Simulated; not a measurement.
# Hg4Ca2, PBE: a self-consistent calculation at fixed positions

Program: an electronic-structure code (development build), plane waves with its own PAW datasets. The cell is a crystal's, with a point defect. It was generated, and needn't be a real material.

## Input

Lengths are in Å, energies in eV and positions fractional. Keys for the starting density, mixing and convergence are left out.

```yaml
crystal:
  lattice:
    - [0.076952, 5.065874, 0.071713]
    - [3.738746, -2.410884, 4.420204]
    - [3.993603, 2.530258, -4.578876]
  atoms:
    - { symbol: Hg, position: [0.324562, 0.279134, 0.118722] }
    - { symbol: Hg, position: [0.332569, 0.882989, 0.722791] }
    - { symbol: Ca, position: [0.672298, 0.116793, 0.264504] }
    - { symbol: Hg, position: [0.682621, 0.717622, 0.876628] }
    - { symbol: Hg, position: [0.904391, 0.636604, 0.355193] }
    - { symbol: Ca, position: [0.11099, 0.351479, 0.649017] }
kpoints:
  mp_grid: { grid: [4, 3, 3], shift: [0.5, 0.0, 0.5] }
magnetization:
  spin_polarized: false
scf:
  occupations: { method: fermi_dirac }
  lower_state_search: "off"
hamiltonian:
  pseudopotentials: { kind: paw }
  xc: pbe
basis:
  ecutwfc: 420
```

## Result

- Free energy: -58888.8469 eV per cell, -9814.8078 eV per atom (its zero depends on the PAW datasets)
- Energy extrapolated to zero smearing: -58888.7884 eV per cell
- Valence electrons: 100
- k-points at the start of the run: 18
- Spin: not polarised

Electrons near each atom are the smooth valence density's integral over a sphere (radii in Å: Hg 1.40, Ca 1.40). The spheres may overlap, only waves up to 11 Å⁻¹ are summed, and the values aren't ionic charges.

| Atom | Electrons |
|---|---|
| Hg 1 | 18.61 |
| Hg 2 | 18.58 |
| Ca 3 | 8.47 |
| Hg 4 | 18.58 |
| Hg 5 | 18.51 |
| Ca 6 | 8.34 |

Long-wave Fourier components of the smooth valence density, as its integral over the cell times exp(-iG·r), in electrons:

| h k l | d, Å | Re | Im |
|---|---|---|---|
| 0 0 1 | 6.001 | 6.08 | 2.19 |
| 0 1 0 | 5.764 | -3.96 | 12.9 |
| 0 1 -1 | 4.531 | 25.0 | -16.6 |
| 1 0 0 | 4.475 | -6.41 | -2.80 |
| 1 -1 1 | 4.366 | 9.88 | -0.67 |
| 1 0 1 | 4.297 | -8.51 | -11.0 |
| 1 -1 0 | 4.175 | 7.36 | -11.9 |
| 0 1 1 | 3.862 | -19.4 | 4.85 |
| 1 0 -1 | 3.143 | -24.7 | 7.49 |
| 1 1 0 | 3.121 | -34.6 | -4.83 |
| 1 -1 2 | 3.115 | 28.0 | 4.84 |
| 1 -2 1 | 3.002 | 31.2 | -8.18 |
| 0 0 2 | 3.001 | -20.8 | 3.65 |
| 1 0 2 | 2.963 | -32.9 | 12.0 |

This state isn't known to be the ground state.
